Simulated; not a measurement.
# Se2Mn2, r2SCAN50: a self-consistent calculation at fixed positions

Program: an electronic-structure code (development build), plane waves with its own PAW datasets. The cell is a known structure type with other elements put in, at an estimated volume. It was generated, and needn't be a real material.

## Input

Lengths are in Å, energies in eV and positions fractional. Keys for the starting density, mixing and convergence are left out.

```yaml
crystal:
  lattice:
    - [1.982094, 3.433083, 0.0]
    - [-1.982094, 3.433083, 0.0]
    - [0.0, 0.0, 5.186159]
  atoms:
    - { symbol: Se, position: [0.3333, 0.3334, 0.25] }
    - { symbol: Se, position: [0.6666, 0.6667, 0.75] }
    - { symbol: Mn, position: [0.0, 0.0, 0.0] }
    - { symbol: Mn, position: [0.0, 0.0, 0.5] }
kpoints:
  mp_grid: { grid: [3, 3, 2], shift: [0, 0, 0] }
magnetization:
  spin_polarized: false
scf:
  occupations: { method: cold, width: 0.0787 }
hamiltonian:
  pseudopotentials: { kind: paw }
  xc: r2scan50
basis:
  ecutwfc: 500
```

## Result

The hybrid ran on the mesh above. Its free energy and density were then corrected to a 5×5×4 mesh, by adding the change that an r2SCAN run showed between the two meshes.

- Free energy: -18750.6099 eV per cell, -4687.6525 eV per atom (its zero depends on the PAW datasets)
- Valence electrons: 62
- k-points at the start of the run: 8
- Spin: not polarised

Electrons near each atom are the smooth valence density's integral over a sphere (radii in Å: Se 1.40, Mn 1.40). The spheres may overlap, only waves up to 11 Å⁻¹ are summed, and the values aren't ionic charges.

| Atom | Electrons |
|---|---|
| Se 1 | 15.11 |
| Se 2 | 15.11 |
| Mn 3 | 14.39 |
| Mn 4 | 14.39 |

Long-wave Fourier components of the smooth valence density, as its integral over the cell times exp(-iG·r), in electrons:

| h k l | d, Å | Re | Im |
|---|---|---|---|
| 1 0 0 | 3.433 | 10.6 | 0.00 |
| 0 1 0 | 3.433 | 10.6 | 0.00 |
| 1 1 0 | 3.433 | 10.6 | 0.00 |
| 0 1 1 | 2.863 | -18.2 | 0.01 |
| 0 1 -1 | 2.863 | 18.2 | -0.01 |
| 1 0 1 | 2.863 | -18.2 | -0.01 |
| 1 0 -1 | 2.863 | 18.2 | 0.01 |
| 1 1 1 | 2.863 | 18.2 | 0.00 |
| 1 1 -1 | 2.863 | -18.2 | 0.00 |
| 0 0 2 | 2.593 | -0.91 | 0.00 |
| 0 1 2 | 2.069 | 23.6 | 0.00 |
| 0 1 -2 | 2.069 | 23.6 | 0.00 |
| 1 0 2 | 2.069 | 23.6 | 0.00 |
| 1 0 -2 | 2.069 | 23.6 | 0.00 |

This state isn't known to be the ground state.
